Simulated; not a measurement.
# Si3, a composed functional: a self-consistent calculation at fixed positions

Program: an electronic-structure code (development build), plane waves with its own PAW datasets. The cell is a known structure type with other elements put in, then strained and with its atoms displaced. It was generated, and needn't be a real material.

## Input

Lengths are in Å, energies in eV and positions fractional. Keys for the starting density, mixing and convergence are left out.

```yaml
crystal:
  lattice:
    - [0.002329, 3.345997, -0.006644]
    - [3.279679, 0.002329, 0.018513]
    - [1.618295, 1.682313, -3.948432]
  atoms:
    - { symbol: Si, position: [0.975953, 0.116289, 0.035914] }
    - { symbol: Si, position: [0.271524, 0.330422, 0.394973] }
    - { symbol: Si, position: [0.644645, 0.740042, 0.657097] }
kpoints:
  mp_grid: { grid: [6, 6, 5], shift: [0.5, 0.0, 0.0] }
magnetization:
  spin_polarized: false
scf:
  occupations: { method: cold, width: 0.0281 }
  lower_state_search: "off"
hamiltonian:
  pseudopotentials: { kind: paw }
  xc: { exchange: r2scan, correlation: pbe }
basis:
  ecutwfc: 500
```

## Result

- Free energy: -1914.7597 eV per cell, -638.2532 eV per atom (its zero depends on the PAW datasets)
- Energy extrapolated to zero smearing: -1914.7597 eV per cell
- Valence electrons: 12
- k-points at the start of the run: 90
- Spin: not polarised

Electrons near each atom are the smooth valence density's integral over a sphere (radii in Å: Si 1.40). The spheres may overlap, only waves up to 11 Å⁻¹ are summed, and the values aren't ionic charges.

| Atom | Electrons |
|---|---|
| Si 1 | 3.44 |
| Si 2 | 3.56 |
| Si 3 | 3.53 |

Long-wave Fourier components of the smooth valence density, as its integral over the cell times exp(-iG·r), in electrons:

| h k l | d, Å | Re | Im |
|---|---|---|---|
| 0 0 1 | 3.954 | -0.73 | -0.01 |
| 1 0 1 | 3.086 | 0.21 | -0.19 |
| 1 0 0 | 3.077 | 0.28 | -0.06 |
| 0 1 0 | 3.042 | 0.24 | -0.64 |
| 0 1 1 | 3.017 | -0.46 | -0.49 |
| 1 1 1 | 2.344 | 0.86 | -0.30 |
| 1 -1 0 | 2.340 | 0.77 | 0.54 |
| 1 0 2 | 2.075 | 0.09 | -0.01 |
| 1 0 -1 | 2.067 | 0.06 | 0.03 |
| 0 1 -1 | 2.066 | 0.06 | -0.02 |
| 0 1 2 | 2.043 | 0.01 | -0.02 |
| 1 -1 1 | 2.024 | -0.01 | -0.02 |
| 1 1 0 | 2.021 | -0.02 | 0.01 |
| 1 1 2 | 2.011 | -0.02 | 0.02 |

This state isn't known to be the ground state.
